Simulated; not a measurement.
# VSr2O5NCo, r2SCAN: a self-consistent calculation at fixed positions

Program: an electronic-structure code (development build), plane waves with its own PAW datasets. The cell is a crystal's, with a point defect. It was generated, and needn't be a real material.

## Input

Lengths are in Å, energies in eV and positions fractional. Keys for the starting density, mixing and convergence are left out.

```yaml
crystal:
  lattice:
    - [0.08364, 3.964693, 4.017696]
    - [4.081811, 0.001005, 4.100331]
    - [4.04337, 4.008887, 0.039446]
  atoms:
    - { symbol: V, position: [0.007057, 0.997109, 0.999821] }
    - { symbol: Sr, position: [0.253777, 0.237057, 0.238364] }
    - { symbol: Sr, position: [0.729987, 0.748387, 0.765505] }
    - { symbol: O, position: [0.752834, 0.234319, 0.240001] }
    - { symbol: O, position: [0.257803, 0.729954, 0.264787] }
    - { symbol: "N", position: [0.25353, 0.728057, 0.759921] }
    - { symbol: O, position: [0.73376, 0.233159, 0.779667] }
    - { symbol: O, position: [0.247083, 0.25303, 0.752741] }
    - { symbol: O, position: [0.775838, 0.732009, 0.240903] }
    - { symbol: Co, position: [0.499521, 0.475339, 0.52189] }
kpoints:
  mp_grid: { grid: [4, 4, 4], shift: [0.5, 0.0, 0.0] }
magnetization:
  spin_polarized: false
scf:
  occupations: { method: cold, width: 0.0231 }
  lower_state_search: "off"
hamiltonian:
  pseudopotentials: { kind: paw }
  xc: r2scan
basis:
  ecutwfc: 500
```

## Result

- Free energy: -18392.8005 eV per cell, -1839.2801 eV per atom (its zero depends on the PAW datasets)
- Energy extrapolated to zero smearing: -18392.8005 eV per cell
- Valence electrons: 85
- k-points at the start of the run: 32
- Spin: not polarised

Electrons near each atom are the smooth valence density's integral over a sphere (radii in Å: V 1.40, Sr 1.40, O 0.95, N 1.02, Co 1.39). The spheres may overlap, only waves up to 11 Å⁻¹ are summed, and the values aren't ionic charges.

| Atom | Electrons |
|---|---|
| V 1 | 12.73 |
| Sr 2 | 8.00 |
| Sr 3 | 7.98 |
| O 4 | 5.65 |
| O 5 | 5.62 |
| N 6 | 4.65 |
| O 7 | 5.66 |
| O 8 | 5.66 |
| O 9 | 5.60 |
| Co 10 | 17.01 |

Long-wave Fourier components of the smooth valence density, as its integral over the cell times exp(-iG·r), in electrons:

| h k l | d, Å | Re | Im |
|---|---|---|---|
| 1 1 1 | 4.683 | -4.71 | -1.62 |
| 0 1 0 | 4.681 | -4.52 | -3.14 |
| 0 0 1 | 4.623 | -1.47 | 0.82 |
| 1 0 0 | 4.556 | -5.16 | 0.43 |
| 1 1 0 | 4.038 | 20.3 | 3.38 |
| 0 1 1 | 4.019 | 22.8 | -0.68 |
| 1 0 1 | 3.986 | 20.4 | -2.23 |
| 1 2 1 | 2.893 | 21.0 | 2.20 |
| 0 1 -1 | 2.852 | 18.4 | 2.48 |
| 1 1 2 | 2.847 | 20.9 | -0.52 |
| 2 1 1 | 2.821 | 18.5 | 1.96 |
| 1 -1 0 | 2.814 | 20.4 | -1.46 |
| 1 0 -1 | 2.806 | 20.3 | 4.30 |
| 1 2 0 | 2.456 | -2.89 | -4.44 |

This state isn't known to be the ground state.
